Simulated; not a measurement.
# NBrZr2, r2SCAN: a self-consistent calculation at fixed positions

Program: an electronic-structure code (development build), plane waves with its own PAW datasets. The cell is a known structure type with other elements put in, then strained and with its atoms displaced. It was generated, and needn't be a real material.

## Input

Lengths are in Å, energies in eV and positions fractional. Keys for the starting density, mixing and convergence are left out.

```yaml
crystal:
  lattice:
    - [1.746265, 2.922739, -0.005808]
    - [-1.690514, 2.890552, 0.003782]
    - [-0.035762, -1.939859, 6.307859]
  atoms:
    - { symbol: "N", position: [0.471907, 0.470307, 0.488062] }
    - { symbol: Br, position: [0.911014, 0.073839, 0.003967] }
    - { symbol: Zr, position: [0.122582, 0.279419, 0.711868] }
    - { symbol: Zr, position: [0.766173, 0.794651, 0.296593] }
kpoints:
  mp_grid: { grid: [6, 6, 3], shift: [0.5, 0.5, 0.0] }
magnetization:
  spin_polarized: false
scf:
  occupations: { method: fermi_dirac }
  lower_state_search: "off"
hamiltonian:
  pseudopotentials: { kind: paw }
  xc: r2scan
basis:
  ecutwfc: 500
```

## Result

- Free energy: -11570.8604 eV per cell, -2892.7151 eV per atom (its zero depends on the PAW datasets)
- Energy extrapolated to zero smearing: -11570.8252 eV per cell
- Valence electrons: 36
- k-points at the start of the run: 54
- Spin: not polarised

Electrons near each atom are the smooth valence density's integral over a sphere (radii in Å: N 1.02, Br 1.40, Zr 1.40). The spheres may overlap, only waves up to 11 Å⁻¹ are summed, and the values aren't ionic charges.

| Atom | Electrons |
|---|---|
| N 1 | 4.89 |
| Br 2 | 6.59 |
| Zr 3 | 10.24 |
| Zr 4 | 10.32 |

Long-wave Fourier components of the smooth valence density, as its integral over the cell times exp(-iG·r), in electrons:

| h k l | d, Å | Re | Im |
|---|---|---|---|
| 0 0 1 | 6.307 | -4.30 | -0.33 |
| 0 0 2 | 3.154 | -4.26 | 0.97 |
| 1 0 0 | 2.944 | 3.76 | 2.62 |
| 0 1 0 | 2.901 | -0.39 | -1.91 |
| 1 1 -1 | 2.873 | -3.22 | -1.04 |
| 1 0 -1 | 2.849 | -4.80 | -2.27 |
| 0 1 -1 | 2.799 | -4.94 | 1.48 |
| 1 1 0 | 2.778 | -3.91 | 0.28 |
| 1 0 1 | 2.517 | 11.2 | 3.91 |
| 0 1 1 | 2.498 | 12.9 | -2.41 |
| 1 1 -2 | 2.477 | 13.6 | 2.43 |
| 1 0 -2 | 2.348 | -0.78 | 1.15 |
| 0 1 -2 | 2.314 | 2.56 | -1.45 |
| 1 1 1 | 2.304 | 4.82 | -0.50 |

This state isn't known to be the ground state.
